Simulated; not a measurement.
# O8Ni2Mn4, r2SCAN: a self-consistent calculation at fixed positions

Program: an electronic-structure code (development build), plane waves with its own PAW datasets. The cell is disordered. It was generated, and needn't be a real material.

## Input

Lengths are in Å, energies in eV and positions fractional. Keys for the starting density, mixing and convergence are left out.

```yaml
crystal:
  lattice:
    - [5.127808, 0.166052, -1.0393]
    - [-0.084801, 4.920732, -0.187758]
    - [1.102742, 1.021316, 5.80209]
  atoms:
    - { symbol: O, position: [0.217209, 0.216595, 0.117747] }
    - { symbol: O, position: [0.945786, 0.69651, 0.356589] }
    - { symbol: O, position: [0.398032, 0.152946, 0.673712] }
    - { symbol: O, position: [0.018516, 0.499638, 0.143275] }
    - { symbol: O, position: [0.141967, 0.901735, 0.503403] }
    - { symbol: O, position: [0.169116, 0.477079, 0.514605] }
    - { symbol: O, position: [0.370529, 0.132594, 0.382513] }
    - { symbol: O, position: [0.47339, 0.097541, 0.963248] }
    - { symbol: Ni, position: [0.168859, 0.658244, 0.823197] }
    - { symbol: Ni, position: [0.305552, 0.789525, 0.200523] }
    - { symbol: Mn, position: [0.592603, 0.538498, 0.527496] }
    - { symbol: Mn, position: [0.987594, 0.168991, 0.786699] }
    - { symbol: Mn, position: [0.631942, 0.516091, 0.980453] }
    - { symbol: Mn, position: [0.815039, 0.134758, 0.31781] }
kpoints:
  mp_grid: { grid: [4, 4, 3], shift: [0.0, 0.5, 0.5] }
magnetization:
  spin_polarized: false
scf:
  occupations: { method: fermi_dirac, width: 0.0752 }
  lower_state_search: "off"
hamiltonian:
  pseudopotentials: { kind: paw }
  xc: r2scan
basis:
  ecutwfc: 500
```

## Result

- Free energy: -31814.3826 eV per cell, -2272.4559 eV per atom (its zero depends on the PAW datasets)
- Energy extrapolated to zero smearing: -31814.1744 eV per cell
- Valence electrons: 144
- k-points at the start of the run: 24
- Spin: not polarised

Electrons near each atom are the smooth valence density's integral over a sphere (radii in Å: O 0.95, Ni 1.38, Mn 1.40). The spheres may overlap, only waves up to 11 Å⁻¹ are summed, and the values aren't ionic charges.

| Atom | Electrons |
|---|---|
| O 1 | 5.50 |
| O 2 | 5.53 |
| O 3 | 5.43 |
| O 4 | 5.55 |
| O 5 | 5.53 |
| O 6 | 5.48 |
| O 7 | 5.46 |
| O 8 | 5.46 |
| Ni 9 | 17.48 |
| Ni 10 | 17.67 |
| Mn 11 | 14.10 |
| Mn 12 | 14.02 |
| Mn 13 | 14.12 |
| Mn 14 | 14.06 |

Long-wave Fourier components of the smooth valence density, as its integral over the cell times exp(-iG·r), in electrons:

| h k l | d, Å | Re | Im |
|---|---|---|---|
| 0 0 1 | 5.942 | 1.85 | -5.31 |
| 1 0 0 | 5.233 | 4.91 | -20.6 |
| 0 1 0 | 4.882 | -11.3 | 3.25 |
| 0 1 1 | 4.039 | 1.04 | -7.53 |
| 1 0 -1 | 3.946 | -4.37 | -11.7 |
| 1 0 1 | 3.909 | 2.74 | 0.01 |
| 1 1 0 | 3.612 | 26.8 | -10.3 |
| 0 1 -1 | 3.552 | -10.7 | 13.2 |
| 1 -1 0 | 3.529 | -14.3 | -5.57 |
| 1 1 1 | 3.218 | -5.93 | -5.58 |
| 1 -1 -1 | 3.178 | -10.9 | -10.2 |
| 0 0 2 | 2.971 | -6.89 | 11.6 |
| 1 1 -1 | 2.970 | 2.94 | -5.10 |
| 1 -1 1 | 2.908 | -10.9 | 11.8 |

This state isn't known to be the ground state.
